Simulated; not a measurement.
# Pt6Ir2, r2SCAN with spin-orbit coupling: a self-consistent calculation at fixed positions

Program: an electronic-structure code (development build), plane waves with its own PAW datasets. The cell is a known structure type with other elements put in, at an estimated volume. It was generated, and needn't be a real material.

## Input

Lengths are in Å, energies in eV and positions fractional. Keys for the starting density, mixing and convergence are left out.

```yaml
crystal:
  lattice:
    - [5.518176, 0.0, 0.0]
    - [0.0, 4.543677, 0.0]
    - [0.0, 0.0, 4.856553]
  atoms:
    - { symbol: Pt, position: [0.0, 0.5, 0.345] }
    - { symbol: Pt, position: [0.5, 0.0, 0.655] }
    - { symbol: Pt, position: [0.25, 0.0, 0.155] }
    - { symbol: Pt, position: [0.75, 0.0, 0.155] }
    - { symbol: Pt, position: [0.75, 0.5, 0.845] }
    - { symbol: Pt, position: [0.25, 0.5, 0.845] }
    - { symbol: Ir, position: [0.0, 0.0, 0.655], spin: 1, spin_axis: [0.0, 0.0, 1.0] }
    - { symbol: Ir, position: [0.5, 0.5, 0.345], spin: 1, spin_axis: [0.0, 0.0, 1.0] }
kpoints:
  mp_grid: { grid: [3, 4, 4], shift: [0.5, 0.5, 0.0] }
magnetization:
  noncollinear: true
  spin_orbit: true
scf:
  occupations: { method: fermi_dirac }
hamiltonian:
  pseudopotentials: { kind: paw_fr }
  xc: r2scan
basis:
  ecutwfc: 500
```

## Result

- Free energy: -98918.2519 eV per cell, -12364.7815 eV per atom (its zero depends on the PAW datasets)
- Energy extrapolated to zero smearing: -98918.0556 eV per cell
- Valence electrons: 142
- k-points at the start of the run: 12
- Spin: spinor wavefunctions, with every site's spin moment under 0.01 μB

Electrons near each atom are the smooth valence density's integral over a sphere (radii in Å: Pt 1.40, Ir 1.40). The spheres may overlap, only waves up to 11 Å⁻¹ are summed, and the values aren't ionic charges.

| Atom | Electrons |
|---|---|
| Pt 1 | 17.11 |
| Pt 2 | 17.11 |
| Pt 3 | 17.10 |
| Pt 4 | 17.10 |
| Pt 5 | 17.10 |
| Pt 6 | 17.10 |
| Ir 7 | 15.94 |
| Ir 8 | 15.94 |

Long-wave Fourier components of the smooth valence density, as its integral over the cell times exp(-iG·r), in electrons:

| h k l | d, Å | Re | Im |
|---|---|---|---|
| 0 0 1 | 4.857 | 1.11 | 0.00 |
| 1 0 1 | 3.646 | 0.00 | -1.60 |
| 1 0 -1 | 3.646 | 0.00 | 1.60 |
| 1 1 0 | 3.508 | -1.91 | 0.00 |
| 1 -1 0 | 3.508 | -1.91 | 0.00 |
| 0 1 1 | 3.318 | 0.00 | -1.58 |
| 0 1 -1 | 3.318 | 0.00 | 1.58 |
| 1 1 1 | 2.844 | 1.01 | 0.00 |
| 1 1 -1 | 2.844 | 1.01 | 0.00 |
| 1 -1 1 | 2.844 | 1.01 | 0.00 |
| 1 -1 -1 | 2.844 | 1.01 | 0.00 |
| 2 0 0 | 2.759 | -1.80 | 0.00 |
| 0 0 2 | 2.428 | -24.5 | 0.00 |
| 2 0 1 | 2.399 | -37.0 | 0.00 |

This state isn't known to be the ground state.
